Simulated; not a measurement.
# C3H8, a composed functional: a self-consistent calculation at fixed positions

Program: an electronic-structure code (development build), plane waves with its own PAW datasets. The system is an isolated atom, molecule or cluster in a periodic box.

## Input

Lengths are in Å, energies in eV and positions fractional. Keys for the starting density, mixing and convergence are left out.

```yaml
crystal:
  lattice:
    - [13.166866, 0.0, 0.0]
    - [0.0, 12.619939, 0.0]
    - [0.0, 0.0, 11.796067]
  atoms:
    - { symbol: C, position: [0.512948563, 0.547781795, 0.488523162] }
    - { symbol: C, position: [0.396973327, 0.548555871, 0.484045471] }
    - { symbol: C, position: [0.549776155, 0.437179565, 0.518117412] }
    - { symbol: H, position: [0.544858191, 0.574145192, 0.412182778] }
    - { symbol: H, position: [0.536710839, 0.601853613, 0.555224597] }
    - { symbol: H, position: [0.375952685, 0.614725883, 0.442235691] }
    - { symbol: H, position: [0.375005827, 0.480596714, 0.438735783] }
    - { symbol: H, position: [0.369270558, 0.548308614, 0.567117017] }
    - { symbol: H, position: [0.543763921, 0.385274117, 0.445830435] }
    - { symbol: H, position: [0.630729442, 0.440717466, 0.544602761] }
    - { symbol: H, position: [0.506334262, 0.406428847, 0.587817222] }
kpoints:
  mp_grid: { grid: [1, 1, 1], shift: [0, 0, 0] }
magnetization:
  spin_polarized: false
scf:
  occupations: { method: fermi_dirac }
hamiltonian:
  pseudopotentials: { kind: paw }
  xc: { preset: r2scan0, exx: 0.328 }
basis:
  ecutwfc: 500
```

## Result

- Free energy: -884.1334 eV per cell, -80.3758 eV per atom (its zero depends on the PAW datasets)
- Valence electrons: 20
- k-points at the start of the run: 1
- Spin: not polarised

Electrons near each atom are the smooth valence density's integral over a sphere (radii in Å: C 1.06, H 0.66). The spheres may overlap, only waves up to 11 Å⁻¹ are summed, and the values aren't ionic charges.

| Atom | Electrons |
|---|---|
| C 1 | 4.73 |
| C 2 | 4.84 |
| C 3 | 4.67 |
| H 4 | 0.95 |
| H 5 | 0.90 |
| H 6 | 1.00 |
| H 7 | 0.94 |
| H 8 | 0.94 |
| H 9 | 0.90 |
| H 10 | 0.86 |
| H 11 | 0.91 |

Long-wave Fourier components of the smooth valence density, as its integral over the cell times exp(-iG·r), in electrons:

| h k l | d, Å | Re | Im |
|---|---|---|---|
| 1 0 0 | 13.167 | -17.2 | -1.41 |
| 0 1 0 | 12.620 | -17.7 | 1.11 |
| 0 0 1 | 11.796 | -18.7 | -0.26 |
| 1 1 0 | 9.111 | 17.0 | 0.58 |
| 1 -1 0 | 9.111 | 13.4 | 2.15 |
| 1 0 1 | 8.786 | 15.5 | 1.49 |
| 1 0 -1 | 8.786 | 16.7 | 1.14 |
| 0 1 1 | 8.618 | 17.2 | -0.82 |
| 0 1 -1 | 8.618 | 16.0 | -1.28 |
| 1 1 1 | 7.211 | -16.0 | -0.69 |
| 1 1 -1 | 7.211 | -16.0 | -0.35 |
| 1 -1 1 | 7.211 | -11.5 | -2.18 |
| 1 -1 -1 | 7.211 | -13.6 | -1.87 |
| 2 0 0 | 6.583 | 10.6 | 1.12 |

This state isn't known to be the ground state.
